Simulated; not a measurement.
# Cs2Br6Cu2, a composed functional: a self-consistent calculation at fixed positions

Program: an electronic-structure code (development build), plane waves with its own PAW datasets. The cell is a known structure type with other elements put in, at an estimated volume. It was generated, and needn't be a real material.

## Input

Lengths are in Å, energies in eV and positions fractional. Keys for the starting density, mixing and convergence are left out.

```yaml
crystal:
  lattice:
    - [3.802588, 6.586275, 0.0]
    - [-3.802588, 6.586275, 0.0]
    - [0.0, 0.0, 6.339395]
  atoms:
    - { symbol: Cs, position: [0.3333, 0.3334, 0.75] }
    - { symbol: Cs, position: [0.6666, 0.6667, 0.25] }
    - { symbol: Br, position: [0.15754, 0.15754, 0.25] }
    - { symbol: Br, position: [0.84246, 0.31508, 0.75] }
    - { symbol: Br, position: [0.68492, 0.15754, 0.25] }
    - { symbol: Br, position: [0.84246, 0.84246, 0.75] }
    - { symbol: Br, position: [0.15754, 0.68492, 0.25] }
    - { symbol: Br, position: [0.31508, 0.84246, 0.75] }
    - { symbol: Cu, position: [0.0, 0.0, 0.0] }
    - { symbol: Cu, position: [0.0, 0.0, 0.5] }
kpoints:
  mp_grid: { grid: [3, 3, 3], shift: [0.0, 0.0, 0.5] }
magnetization:
  spin_polarized: false
scf:
  occupations: { method: fermi_dirac }
  lower_state_search: "off"
hamiltonian:
  pseudopotentials: { kind: paw }
  xc:
    exchange: { pbe: { weight: 1.0, kappa: 0.579, mu: 0.1367 } }
    correlation: lda
basis:
  ecutwfc: 420
```

## Result

- Free energy: -41198.4314 eV per cell, -4119.8431 eV per atom (its zero depends on the PAW datasets)
- Energy extrapolated to zero smearing: -41198.2739 eV per cell
- Valence electrons: 98
- k-points at the start of the run: 8
- Spin: not polarised

Electrons near each atom are the smooth valence density's integral over a sphere (radii in Å: Cs 1.40, Br 1.40, Cu 1.40). The spheres may overlap, only waves up to 11 Å⁻¹ are summed, and the values aren't ionic charges.

| Atom | Electrons |
|---|---|
| Cs 1 | 6.69 |
| Cs 2 | 6.69 |
| Br 3 | 6.08 |
| Br 4 | 6.08 |
| Br 5 | 6.08 |
| Br 6 | 6.08 |
| Br 7 | 6.08 |
| Br 8 | 6.08 |
| Cu 9 | 18.26 |
| Cu 10 | 18.26 |

Long-wave Fourier components of the smooth valence density, as the integral over the cell of the density times exp(-iG·r), in electrons:

| h k l | d, Å | Re | Im |
|---|---|---|---|
| 0 1 0 | 6.586 | 36.8 | 0.00 |
| 1 0 0 | 6.586 | 36.8 | 0.00 |
| 1 1 0 | 6.586 | 36.8 | 0.00 |
| 0 1 1 | 4.567 | 1.99 | 0.00 |
| 0 1 -1 | 4.567 | -1.99 | 0.00 |
| 1 0 1 | 4.567 | 1.99 | 0.00 |
| 1 0 -1 | 4.567 | -1.99 | 0.00 |
| 1 1 1 | 4.567 | -1.99 | 0.00 |
| 1 1 -1 | 4.567 | 1.99 | 0.00 |
| 1 -1 0 | 3.803 | 32.3 | 0.01 |
| 1 2 0 | 3.803 | 32.3 | 0.00 |
| 2 1 0 | 3.803 | 32.3 | 0.00 |
| 0 2 0 | 3.293 | 16.6 | 0.00 |
| 2 0 0 | 3.293 | 16.6 | 0.00 |

This state isn't known to be the ground state.
